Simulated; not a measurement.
# AsSi2, PBEsol: a self-consistent calculation at fixed positions

Program: an electronic-structure code (development build), plane waves with its own PAW datasets. The cell is a known structure type with other elements put in, at an estimated volume. It was generated, and needn't be a real material.

## Input

Lengths are in Å, energies in eV and positions fractional. Keys for the starting density, mixing and convergence are left out.

```yaml
crystal:
  lattice:
    - [0.0, 2.882644, 2.882644]
    - [2.882644, 0.0, 2.882644]
    - [2.882644, 2.882644, 0.0]
  atoms:
    - { symbol: As, position: [0.0, 0.0, 0.0] }
    - { symbol: Si, position: [0.25, 0.25, 0.25] }
    - { symbol: Si, position: [0.75, 0.75, 0.75] }
kpoints:
  mp_grid: { grid: [5, 5, 5], shift: [0.0, 0.0, 0.0] }
magnetization:
  spin_polarized: false
scf:
  occupations: { method: fermi_dirac }
  lower_state_search: "off"
hamiltonian:
  pseudopotentials: { kind: paw }
  xc: pbesol
basis:
  ecutwfc: 420
```

## Result

- Free energy: -6053.6191 eV per cell, -2017.8730 eV per atom (its zero depends on the PAW datasets)
- Energy extrapolated to zero smearing: -6053.5904 eV per cell
- Valence electrons: 23
- k-points at the start of the run: 10
- Spin: not polarised

Electrons near each atom are the smooth valence density's integral over a sphere (radii in Å: As 1.40, Si 1.40). The spheres may overlap, only waves up to 11 Å⁻¹ are summed, and the values aren't ionic charges.

| Atom | Electrons |
|---|---|
| As 1 | 14.55 |
| Si 2 | 3.44 |
| Si 3 | 3.44 |

Long-wave Fourier components of the smooth valence density, as its integral over the cell times exp(-iG·r), in electrons:

| h k l | d, Å | Re | Im |
|---|---|---|---|
| 0 0 1 | 3.329 | 10.7 | 0.00 |
| 0 1 0 | 3.329 | 10.7 | 0.00 |
| 1 0 0 | 3.329 | 10.7 | 0.00 |
| 1 1 1 | 3.329 | 10.7 | 0.00 |
| 0 1 1 | 2.883 | 7.93 | 0.00 |
| 1 0 1 | 2.883 | 7.93 | 0.00 |
| 1 1 0 | 2.883 | 7.93 | 0.00 |
| 0 1 -1 | 2.038 | 7.41 | 0.00 |
| 1 0 -1 | 2.038 | 7.41 | 0.00 |
| 1 1 2 | 2.038 | 7.41 | 0.00 |
| 1 -1 0 | 2.038 | 7.41 | 0.00 |
| 1 2 1 | 2.038 | 7.41 | 0.00 |
| 2 1 1 | 2.038 | 7.41 | 0.00 |
| 1 1 -1 | 1.738 | 6.06 | 0.00 |

This state isn't known to be the ground state.
